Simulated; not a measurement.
# Hg2La2I2Se6, r2SCAN with spin-orbit coupling: a self-consistent calculation at fixed positions

Program: an electronic-structure code (development build), plane waves with its own PAW datasets. The cell is a known structure type with other elements put in, at an estimated volume. It was generated, and needn't be a real material.

## Input

Lengths are in Å, energies in eV and positions fractional. Keys for the starting density, mixing and convergence are left out.

```yaml
crystal:
  lattice:
    - [4.4303, 0.0, 0.0]
    - [2.21515, -7.917744, 0.0]
    - [0.0, 0.0, -11.483219]
  atoms:
    - { symbol: Hg, position: [0.45581, 0.08838, 0.75] }
    - { symbol: Hg, position: [0.54419, 0.91162, 0.25] }
    - { symbol: La, position: [0.0, 0.0, 0.0] }
    - { symbol: La, position: [0.0, 0.0, 0.5] }
    - { symbol: I, position: [0.74254, 0.51492, 0.75] }
    - { symbol: I, position: [0.25746, 0.48508, 0.25] }
    - { symbol: Se, position: [0.37349, 0.25302, 0.9474] }
    - { symbol: Se, position: [0.62651, 0.74698, 0.4474] }
    - { symbol: Se, position: [0.62651, 0.74698, 0.0526] }
    - { symbol: Se, position: [0.37349, 0.25302, 0.5526] }
    - { symbol: Se, position: [0.06187, 0.87626, 0.75] }
    - { symbol: Se, position: [0.93813, 0.12374, 0.25] }
kpoints:
  mp_grid: { grid: [4, 3, 2], shift: [0.0, 0.5, 0.0] }
magnetization:
  noncollinear: true
  spin_orbit: true
scf:
  occupations: { method: fermi_dirac }
hamiltonian:
  pseudopotentials: { kind: paw_fr }
  xc: r2scan
basis:
  ecutwfc: 500
```

## Result

- Free energy: -87997.5515 eV per cell, -7333.1293 eV per atom (its zero depends on the PAW datasets)
- Energy extrapolated to zero smearing: -87997.3297 eV per cell
- Valence electrons: 192
- k-points at the start of the run: 14
- Spin: spinor wavefunctions, with every site's spin moment under 0.01 μB

Electrons near each atom are the smooth valence density's integral over a sphere (radii in Å: Hg 1.40, La 1.40, I 1.40, Se 1.40). The spheres may overlap, only waves up to 11 Å⁻¹ are summed, and the values aren't ionic charges.

| Atom | Electrons |
|---|---|
| Hg 1 | 18.60 |
| Hg 2 | 18.60 |
| La 3 | 8.13 |
| La 4 | 8.13 |
| I 5 | 14.90 |
| I 6 | 14.90 |
| Se 7 | 14.94 |
| Se 8 | 14.94 |
| Se 9 | 14.94 |
| Se 10 | 14.94 |
| Se 11 | 14.97 |
| Se 12 | 14.97 |

Long-wave Fourier components of the smooth valence density, as its integral over the cell times exp(-iG·r), in electrons:

| h k l | d, Å | Re | Im |
|---|---|---|---|
| 0 1 0 | 7.918 | 38.8 | 0.00 |
| 0 1 1 | 6.518 | 14.5 | 0.00 |
| 0 1 -1 | 6.518 | -14.5 | 0.00 |
| 0 0 2 | 5.742 | -31.2 | 0.00 |
| 0 1 2 | 4.648 | -7.25 | 0.00 |
| 0 1 -2 | 4.648 | -7.25 | 0.00 |
| 1 0 0 | 4.266 | -31.1 | 0.00 |
| 1 1 0 | 4.266 | -31.1 | 0.00 |
| 1 0 1 | 3.999 | 4.96 | 0.00 |
| 1 0 -1 | 3.999 | -4.96 | 0.00 |
| 1 1 1 | 3.999 | -4.96 | 0.00 |
| 1 1 -1 | 3.999 | 4.96 | 0.00 |
| 0 2 0 | 3.959 | -0.97 | 0.00 |
| 0 2 1 | 3.743 | 5.21 | 0.00 |

This state isn't known to be the ground state.
